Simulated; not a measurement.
# ClF11Cr2Hg2, PBE: a self-consistent calculation at fixed positions

Program: an electronic-structure code (development build), plane waves with its own PAW datasets. The cell is a crystal's, with a point defect. It was generated, and needn't be a real material.

## Input

Lengths are in Å, energies in eV and positions fractional. Keys for the starting density, mixing and convergence are left out.

```yaml
crystal:
  lattice:
    - [7.897479, 4.743597, -0.074021]
    - [-2.585164, 4.661621, -0.057085]
    - [-0.031516, -3.187062, 4.800077]
  atoms:
    - { symbol: Cl, position: [0.13225, 0.730629, 0.773458] }
    - { symbol: F, position: [0.631539, 0.242246, 0.796153] }
    - { symbol: F, position: [0.466669, 0.713041, 0.79967] }
    - { symbol: F, position: [0.96101, 0.225874, 0.792929] }
    - { symbol: F, position: [0.32309, 0.248464, 0.78836] }
    - { symbol: F, position: [0.797368, 0.729982, 0.790819] }
    - { symbol: F, position: [0.364269, 0.724596, 0.189062] }
    - { symbol: F, position: [0.856351, 0.227205, 0.147142] }
    - { symbol: F, position: [0.011848, 0.811815, 0.204179] }
    - { symbol: F, position: [0.556834, 0.261514, 0.153634] }
    - { symbol: F, position: [0.209651, 0.247149, 0.208415] }
    - { symbol: F, position: [0.701449, 0.785258, 0.203188] }
    - { symbol: Cr, position: [0.015308, 0.992571, 0.01029] }
    - { symbol: Cr, position: [0.481214, 0.471188, 0.989488] }
    - { symbol: Hg, position: [0.275861, 0.770416, 0.505735] }
    - { symbol: Hg, position: [0.740404, 0.317167, 0.515605] }
kpoints:
  mp_grid: { grid: [2, 4, 4], shift: [0.0, 0.5, 0.5] }
magnetization:
  spin_polarized: false
scf:
  occupations: { method: fermi_dirac }
  lower_state_search: "off"
hamiltonian:
  pseudopotentials: { kind: paw }
  xc: pbe
basis:
  ecutwfc: 420
```

## Result

- Free energy: -44347.4008 eV per cell, -2771.7125 eV per atom (its zero depends on the PAW datasets)
- Energy extrapolated to zero smearing: -44347.0886 eV per cell
- Valence electrons: 152
- k-points at the start of the run: 16
- Spin: not polarised

Electrons near each atom are the smooth valence density's integral over a sphere (radii in Å: Cl 1.28, F 0.96, Cr 1.40, Hg 1.40). The spheres may overlap, only waves up to 11 Å⁻¹ are summed, and the values aren't ionic charges.

| Atom | Electrons |
|---|---|
| Cl 1 | 6.46 |
| F 2 | 6.62 |
| F 3 | 6.66 |
| F 4 | 6.61 |
| F 5 | 6.81 |
| F 6 | 6.70 |
| F 7 | 6.72 |
| F 8 | 6.61 |
| F 9 | 6.64 |
| F 10 | 6.71 |
| F 11 | 6.65 |
| F 12 | 6.57 |
| Cr 13 | 14.19 |
| Cr 14 | 14.92 |
| Hg 15 | 18.53 |
| Hg 16 | 18.52 |

Long-wave Fourier components of the smooth valence density, as its integral over the cell times exp(-iG·r), in electrons:

| h k l | d, Å | Re | Im |
|---|---|---|---|
| 1 0 0 | 8.722 | -5.57 | 0.62 |
| 1 0 -1 | 4.887 | 2.98 | 4.32 |
| 0 0 1 | 4.758 | 15.1 | 3.46 |
| 0 1 -1 | 4.691 | 2.06 | -0.13 |
| 0 1 0 | 4.606 | -2.42 | -2.16 |
| 1 1 -1 | 4.483 | -5.70 | 12.5 |
| 2 0 0 | 4.361 | -9.41 | 6.87 |
| 1 -1 0 | 4.316 | -2.10 | -6.60 |
| 2 0 -1 | 3.897 | 53.0 | -1.52 |
| 1 1 0 | 3.866 | 52.6 | -4.00 |
| 1 -1 1 | 3.851 | 49.7 | 1.51 |
| 1 0 1 | 3.707 | -0.48 | -2.44 |
| 2 1 -1 | 3.528 | -0.48 | -8.34 |
| 2 -1 0 | 3.400 | 12.8 | -3.27 |

This state isn't known to be the ground state.
